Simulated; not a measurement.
# Na4Au2Cl8, r2SCAN: a self-consistent calculation at fixed positions

Program: an electronic-structure code (development build), plane waves with its own PAW datasets. The cell is a known structure type with other elements put in, at an estimated volume. It was generated, and needn't be a real material.

## Input

Lengths are in Å, energies in eV and positions fractional. Keys for the starting density, mixing and convergence are left out.

```yaml
crystal:
  lattice:
    - [4.859009, 4.757943, 0.0]
    - [4.859009, -4.757943, 0.0]
    - [0.0, 0.0, -8.731356]
  atoms:
    - { symbol: Na, position: [0.51277, 0.02903, 0.75] }
    - { symbol: Na, position: [0.48723, 0.97097, 0.25] }
    - { symbol: Na, position: [0.02903, 0.51277, 0.25] }
    - { symbol: Na, position: [0.97097, 0.48723, 0.75] }
    - { symbol: Au, position: [0.0, 0.0, 0.0] }
    - { symbol: Au, position: [0.0, 0.0, 0.5] }
    - { symbol: Cl, position: [0.2231, 0.7769, 0.9779] }
    - { symbol: Cl, position: [0.7769, 0.2231, 0.4779] }
    - { symbol: Cl, position: [0.7769, 0.2231, 0.0221] }
    - { symbol: Cl, position: [0.2231, 0.7769, 0.5221] }
    - { symbol: Cl, position: [0.219, 0.219, 0.0] }
    - { symbol: Cl, position: [0.781, 0.781, 0.5] }
    - { symbol: Cl, position: [0.781, 0.781, 0.0] }
    - { symbol: Cl, position: [0.219, 0.219, 0.5] }
kpoints:
  mp_grid: { grid: [3, 3, 2], shift: [0.5, 0.5, 0.5] }
magnetization:
  spin_polarized: false
scf:
  occupations: { method: fermi_dirac }
  lower_state_search: "off"
hamiltonian:
  pseudopotentials: { kind: paw }
  xc: r2scan
basis:
  ecutwfc: 500
```

## Result

- Free energy: -40960.8818 eV per cell, -2925.7773 eV per atom (its zero depends on the PAW datasets)
- Energy extrapolated to zero smearing: -40960.8015 eV per cell
- Valence electrons: 130
- k-points at the start of the run: 4
- Spin: not polarised

Electrons near each atom are the smooth valence density's integral over a sphere (radii in Å: Na 1.40, Au 1.40, Cl 1.28). The spheres may overlap, only waves up to 11 Å⁻¹ are summed, and the values aren't ionic charges.

| Atom | Electrons |
|---|---|
| Na 1 | 8.06 |
| Na 2 | 8.06 |
| Na 3 | 8.06 |
| Na 4 | 8.06 |
| Au 5 | 18.78 |
| Au 6 | 18.78 |
| Cl 7 | 6.46 |
| Cl 8 | 6.46 |
| Cl 9 | 6.46 |
| Cl 10 | 6.46 |
| Cl 11 | 6.47 |
| Cl 12 | 6.47 |
| Cl 13 | 6.47 |
| Cl 14 | 6.47 |

Long-wave Fourier components of the smooth valence density, as its integral over the cell times exp(-iG·r), in electrons:

| h k l | d, Å | Re | Im |
|---|---|---|---|
| 0 1 0 | 6.799 | 42.7 | 0.00 |
| 1 0 0 | 6.799 | 42.7 | 0.00 |
| 0 1 1 | 5.364 | 0.88 | 0.00 |
| 0 1 -1 | 5.364 | -0.88 | 0.00 |
| 1 0 1 | 5.364 | -0.88 | 0.00 |
| 1 0 -1 | 5.364 | 0.88 | 0.00 |
| 1 1 0 | 4.859 | 3.08 | 0.00 |
| 1 -1 0 | 4.758 | 1.66 | 0.00 |
| 0 0 2 | 4.366 | 40.3 | 0.00 |
| 1 -1 1 | 4.178 | 3.89 | 0.00 |
| 1 -1 -1 | 4.178 | -3.89 | 0.00 |
| 0 1 2 | 3.674 | 33.4 | 0.00 |
| 0 1 -2 | 3.674 | 33.4 | 0.00 |
| 1 0 2 | 3.674 | 33.4 | 0.00 |

This state isn't known to be the ground state.
